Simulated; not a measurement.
# ClLuO4Bi2Zn3Ca6N6, revPBE: a self-consistent calculation at fixed positions

Program: an electronic-structure code (development build), plane waves with its own PAW datasets. The cell is a stack of two films. It was generated, and needn't be a real material.

## Input

Lengths are in Å, energies in eV and positions fractional. Keys for the starting density, mixing and convergence are left out.

```yaml
crystal:
  lattice:
    - [3.711427, -0.005017, 0.007835]
    - [-0.005017, 3.725053, 0.011831]
    - [0.05907, 0.089201, 27.969054]
  atoms:
    - { symbol: Cl, position: [0.848312, 0.310106, 0.039788] }
    - { symbol: Lu, position: [0.876376, 0.333281, 0.213575] }
    - { symbol: O, position: [0.331321, 0.355067, 0.154041] }
    - { symbol: O, position: [0.887063, 0.860352, 0.155631] }
    - { symbol: O, position: [0.368293, 0.343503, 0.257301] }
    - { symbol: O, position: [0.836158, 0.87554, 0.258207] }
    - { symbol: Bi, position: [0.399064, 0.854885, 0.111966] }
    - { symbol: Bi, position: [0.376476, 0.849635, 0.304409] }
    - { symbol: Zn, position: [0.32496, 0.353621, 0.389951] }
    - { symbol: Zn, position: [0.804263, 0.817953, 0.596938] }
    - { symbol: Zn, position: [0.311802, 0.33445, 0.809562] }
    - { symbol: Ca, position: [0.819318, 0.856134, 0.457714] }
    - { symbol: Ca, position: [0.31362, 0.353025, 0.669705] }
    - { symbol: Ca, position: [0.818083, 0.825912, 0.884244] }
    - { symbol: Ca, position: [0.339246, 0.341858, 0.534984] }
    - { symbol: Ca, position: [0.802988, 0.839435, 0.74102] }
    - { symbol: Ca, position: [0.322744, 0.3679, 0.956867] }
    - { symbol: "N", position: [0.806041, 0.822905, 0.541398] }
    - { symbol: "N", position: [0.326468, 0.344998, 0.750571] }
    - { symbol: "N", position: [0.800997, 0.837865, 0.964134] }
    - { symbol: "N", position: [0.301621, 0.326601, 0.453028] }
    - { symbol: "N", position: [0.797812, 0.813695, 0.659417] }
    - { symbol: "N", position: [0.328924, 0.3547, 0.873664] }
kpoints:
  mp_grid: { grid: [5, 5, 1], shift: [0.5, 0.5, 0.0] }
magnetization:
  spin_polarized: false
scf:
  occupations: { method: fermi_dirac }
  lower_state_search: "off"
hamiltonian:
  pseudopotentials: { kind: paw }
  xc: revpbe
basis:
  ecutwfc: 420
```

## Result

- Free energy: -66121.0358 eV per cell, -2874.8276 eV per atom (its zero depends on the PAW datasets)
- Energy extrapolated to zero smearing: -66120.8862 eV per cell
- Valence electrons: 212
- k-points at the start of the run: 13
- Spin: not polarised

Electrons near each atom are the smooth valence density's integral over a sphere (radii in Å: Cl 1.28, Lu 1.40, O 0.95, Bi 1.40, Zn 1.40, Ca 1.40, N 1.02). The spheres may overlap, only waves up to 11 Å⁻¹ are summed, and the values aren't ionic charges.

| Atom | Electrons |
|---|---|
| Cl 1 | 6.18 |
| Lu 2 | 23.03 |
| O 3 | 5.67 |
| O 4 | 5.67 |
| O 5 | 5.74 |
| O 6 | 5.74 |
| Bi 7 | 12.77 |
| Bi 8 | 12.79 |
| Zn 9 | 11.67 |
| Zn 10 | 13.09 |
| Zn 11 | 12.58 |
| Ca 12 | 8.54 |
| Ca 13 | 8.59 |
| Ca 14 | 8.58 |
| Ca 15 | 8.58 |
| Ca 16 | 8.57 |
| Ca 17 | 8.54 |
| N 18 | 5.10 |
| N 19 | 4.98 |
| N 20 | 4.52 |
| N 21 | 4.85 |
| N 22 | 4.89 |
| N 23 | 4.81 |

Long-wave Fourier components of the smooth valence density, as its integral over the cell times exp(-iG·r), in electrons:

| h k l | d, Å | Re | Im |
|---|---|---|---|
| 0 0 1 | 27.968 | -1.25 | -20.0 |
| 0 0 2 | 13.984 | -25.8 | -11.6 |
| 0 0 3 | 9.323 | -20.6 | 19.8 |
| 0 0 4 | 6.992 | 6.86 | 15.5 |
| 0 0 5 | 5.594 | 6.01 | -1.65 |
| 0 0 6 | 4.661 | -12.9 | 3.98 |
| 0 0 7 | 3.995 | 3.82 | 11.5 |
| 0 1 0 | 3.725 | -8.19 | -11.9 |
| 1 0 0 | 3.711 | -4.82 | -2.75 |
| 0 1 1 | 3.696 | -12.3 | -8.60 |
| 0 1 -1 | 3.689 | 6.29 | -6.79 |
| 1 0 1 | 3.681 | 3.36 | -3.62 |
| 1 0 -1 | 3.677 | 1.52 | 3.55 |
| 0 1 2 | 3.605 | 16.4 | 5.70 |

This state isn't known to be the ground state.
